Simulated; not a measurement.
# PbBa3O, a composed functional: a self-consistent calculation at fixed positions

Program: an electronic-structure code (development build), plane waves with its own PAW datasets. The cell is a slab in vacuum. It was generated, and needn't be a real material.

## Input

Lengths are in Å, energies in eV and positions fractional. Keys for the starting density, mixing and convergence are left out.

```yaml
crystal:
  lattice:
    - [5.585224, 0.0, 0.0]
    - [-0.31592, 5.599571, 0.0]
    - [0.0, 0.0, 20.4995048]
  atoms:
    - { symbol: Pb, position: [0.408135, 0.528088, 0.58535584] }
    - { symbol: Ba, position: [0.927803, 0.875736, 0.56477277] }
    - { symbol: Ba, position: [0.437718, 0.005283, 0.44568442] }
    - { symbol: Ba, position: [0.024873, 0.476224, 0.41464416] }
    - { symbol: O, position: [0.986714, 0.026894, 0.43702374] }
kpoints:
  mp_grid: { grid: [3, 3, 1], shift: [0.5, 0.0, 0.0] }
magnetization:
  spin_polarized: false
scf:
  occupations: { method: fermi_dirac, width: 0.0146 }
  lower_state_search: "off"
hamiltonian:
  pseudopotentials: { kind: paw }
  xc: { exchange: { b88: 0.49, pbe: 0.51 }, correlation: lda }
efield:
  axis: 3
  dipole_correction: true
basis:
  ecutwfc: 420
```

## Result

- Free energy: -30679.2942 eV per cell, -6135.8588 eV per atom (its zero depends on the PAW datasets)
- Energy extrapolated to zero smearing: -30679.2903 eV per cell
- Valence electrons: 50
- k-points at the start of the run: 5
- Spin: not polarised

Electrons near each atom are the smooth valence density's integral over a sphere (radii in Å: Pb 1.40, Ba 1.40, O 0.95). The spheres may overlap, only waves up to 11 Å⁻¹ are summed, and the values aren't ionic charges.

| Atom | Electrons |
|---|---|
| Pb 1 | 12.04 |
| Ba 2 | 7.38 |
| Ba 3 | 7.40 |
| Ba 4 | 7.38 |
| O 5 | 5.59 |

Long-wave Fourier components of the smooth valence density, as its integral over the cell times exp(-iG·r), in electrons:

| h k l | d, Å | Re | Im |
|---|---|---|---|
| 0 0 1 | 20.500 | -43.8 | 0.43 |
| 0 0 2 | 10.250 | 27.9 | -0.47 |
| 0 0 3 | 6.833 | -8.35 | -0.24 |
| 0 1 0 | 5.600 | -0.87 | 4.61 |
| 1 0 0 | 5.576 | 2.48 | -6.56 |
| 0 1 1 | 5.402 | -4.33 | -9.02 |
| 0 1 -1 | 5.402 | 3.38 | 0.81 |
| 1 0 1 | 5.381 | -1.50 | -0.46 |
| 1 0 -1 | 5.381 | -3.18 | 11.6 |
| 0 0 4 | 5.125 | -8.55 | 1.68 |
| 0 1 2 | 4.914 | 10.2 | 11.4 |
| 0 1 -2 | 4.914 | -2.84 | -5.94 |
| 1 0 2 | 4.898 | 0.69 | 6.72 |
| 1 0 -2 | 4.898 | 3.16 | -12.8 |

This state isn't known to be the ground state.
